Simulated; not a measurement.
# Zr2S2Ge2, PBE: a self-consistent calculation at fixed positions

Program: an electronic-structure code (development build), plane waves with its own PAW datasets. The cell is strained, with displaced atoms. It was generated, and needn't be a real material.

## Input

Lengths are in Å, energies in eV and positions fractional. Keys for the starting density, mixing and convergence are left out.

```yaml
crystal:
  lattice:
    - [3.466985, -0.072277, -0.026885]
    - [-0.072277, 3.638217, 0.018582]
    - [-0.059458, 0.041095, 8.021416]
  atoms:
    - { symbol: Zr, position: [0.034017, 0.462308, 0.26454] }
    - { symbol: Zr, position: [0.50873, 0.985219, 0.717216] }
    - { symbol: S, position: [0.945807, 0.514084, 0.648269] }
    - { symbol: S, position: [0.510529, 0.085823, 0.379165] }
    - { symbol: Ge, position: [0.000292, 0.951991, 0.978838] }
    - { symbol: Ge, position: [0.474758, 0.522549, 0.992608] }
kpoints:
  mp_grid: { grid: [5, 5, 3], shift: [0.0, 0.0, 0.5] }
magnetization:
  spin_polarized: false
scf:
  occupations: { method: fermi_dirac }
  lower_state_search: "off"
hamiltonian:
  pseudopotentials: { kind: paw }
  xc: pbe
basis:
  ecutwfc: 420
```

## Result

- Free energy: -18766.7191 eV per cell, -3127.7865 eV per atom (its zero depends on the PAW datasets)
- Energy extrapolated to zero smearing: -18766.6905 eV per cell
- Valence electrons: 64
- k-points at the start of the run: 38
- Spin: not polarised

Electrons near each atom are the smooth valence density's integral over a sphere (radii in Å: Zr 1.40, S 1.32, Ge 1.40). The spheres may overlap, only waves up to 11 Å⁻¹ are summed, and the values aren't ionic charges.

| Atom | Electrons |
|---|---|
| Zr 1 | 10.20 |
| Zr 2 | 10.31 |
| S 3 | 5.61 |
| S 4 | 5.61 |
| Ge 5 | 13.45 |
| Ge 6 | 13.44 |

Long-wave Fourier components of the smooth valence density, as its integral over the cell times exp(-iG·r), in electrons:

| h k l | d, Å | Re | Im |
|---|---|---|---|
| 0 0 1 | 8.020 | 16.0 | 2.79 |
| 0 0 2 | 4.010 | 6.09 | 2.40 |
| 0 1 0 | 3.636 | -0.65 | 2.17 |
| 1 0 0 | 3.465 | -0.23 | -1.43 |
| 0 1 1 | 3.324 | -5.29 | 14.9 |
| 0 1 -1 | 3.299 | 2.74 | -3.85 |
| 1 0 -1 | 3.198 | 3.57 | 4.97 |
| 1 0 1 | 3.163 | -1.06 | -9.50 |
| 0 1 2 | 2.707 | 1.31 | 7.09 |
| 0 1 -2 | 2.681 | -0.65 | 2.07 |
| 0 0 3 | 2.674 | 24.8 | 4.58 |
| 1 0 -2 | 2.641 | -2.05 | -1.26 |
| 1 0 2 | 2.603 | -0.04 | -0.33 |
| 1 -1 0 | 2.561 | 4.28 | 1.11 |

This state isn't known to be the ground state.
